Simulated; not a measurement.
# Cr2Mn2F10, r2SCAN: a self-consistent calculation at fixed positions

Program: an electronic-structure code (development build), plane waves with its own PAW datasets. The cell is strained, with displaced atoms. It was generated, and needn't be a real material.

## Input

Lengths are in Å, energies in eV and positions fractional. Keys for the starting density, mixing and convergence are left out.

```yaml
crystal:
  lattice:
    - [4.609348, 3.176037, -0.120129]
    - [4.594121, -3.154602, -0.077849]
    - [3.446422, 0.052468, -6.569068]
  atoms:
    - { symbol: Cr, position: [0.004796, 0.007933, 0.994736] }
    - { symbol: Cr, position: [0.999936, 0.991873, 0.495562] }
    - { symbol: Mn, position: [0.506505, 0.496816, 0.753434] }
    - { symbol: Mn, position: [0.498166, 0.501441, 0.258621] }
    - { symbol: F, position: [0.900124, 0.10658, 0.754209] }
    - { symbol: F, position: [0.099352, 0.888111, 0.257351] }
    - { symbol: F, position: [0.736275, 0.334958, 0.020834] }
    - { symbol: F, position: [0.680951, 0.241211, 0.470943] }
    - { symbol: F, position: [0.256813, 0.673103, 0.965636] }
    - { symbol: F, position: [0.325482, 0.744336, 0.521054] }
    - { symbol: F, position: [0.284835, 0.211581, 0.90272] }
    - { symbol: F, position: [0.79407, 0.701832, 0.597573] }
    - { symbol: F, position: [0.701801, 0.804355, 0.096121] }
    - { symbol: F, position: [0.213729, 0.270203, 0.384382] }
kpoints:
  mp_grid: { grid: [4, 4, 3], shift: [0.5, 0.0, 0.5] }
magnetization:
  spin_polarized: false
scf:
  occupations: { method: fermi_dirac }
  lower_state_search: "off"
hamiltonian:
  pseudopotentials: { kind: paw }
  xc: r2scan
basis:
  ecutwfc: 500
```

## Result

- Free energy: -22668.3932 eV per cell, -1619.1709 eV per atom (its zero depends on the PAW datasets)
- Energy extrapolated to zero smearing: -22667.9472 eV per cell
- Valence electrons: 128
- k-points at the start of the run: 24
- Spin: not polarised

Electrons near each atom are the smooth valence density's integral over a sphere (radii in Å: Cr 1.40, Mn 1.40, F 0.96). The spheres may overlap, only waves up to 11 Å⁻¹ are summed, and the values aren't ionic charges.

| Atom | Electrons |
|---|---|
| Cr 1 | 13.70 |
| Cr 2 | 13.97 |
| Mn 3 | 14.17 |
| Mn 4 | 14.04 |
| F 5 | 6.75 |
| F 6 | 6.76 |
| F 7 | 6.73 |
| F 8 | 6.75 |
| F 9 | 6.74 |
| F 10 | 6.74 |
| F 11 | 6.70 |
| F 12 | 6.71 |
| F 13 | 6.69 |
| F 14 | 6.70 |

Long-wave Fourier components of the smooth valence density, as its integral over the cell times exp(-iG·r), in electrons:

| h k l | d, Å | Re | Im |
|---|---|---|---|
| 0 0 1 | 6.493 | -0.07 | -0.26 |
| 0 1 0 | 4.983 | 2.61 | -0.21 |
| 1 0 0 | 4.973 | 1.70 | -0.07 |
| 1 0 1 | 4.713 | -4.93 | 0.03 |
| 0 1 1 | 4.654 | 3.01 | -2.82 |
| 1 1 1 | 4.547 | -0.03 | -0.28 |
| 1 1 0 | 4.029 | 54.2 | -0.76 |
| 0 1 -1 | 3.496 | -4.11 | -0.68 |
| 1 1 2 | 3.481 | -3.35 | 4.38 |
| 1 0 -1 | 3.465 | 4.04 | -0.89 |
| 0 0 2 | 3.247 | 14.4 | 5.43 |
| 1 0 2 | 3.210 | 47.1 | 1.17 |
| 0 1 2 | 3.170 | 47.5 | 1.58 |
| 1 -1 0 | 3.165 | 43.0 | -0.78 |

This state isn't known to be the ground state.
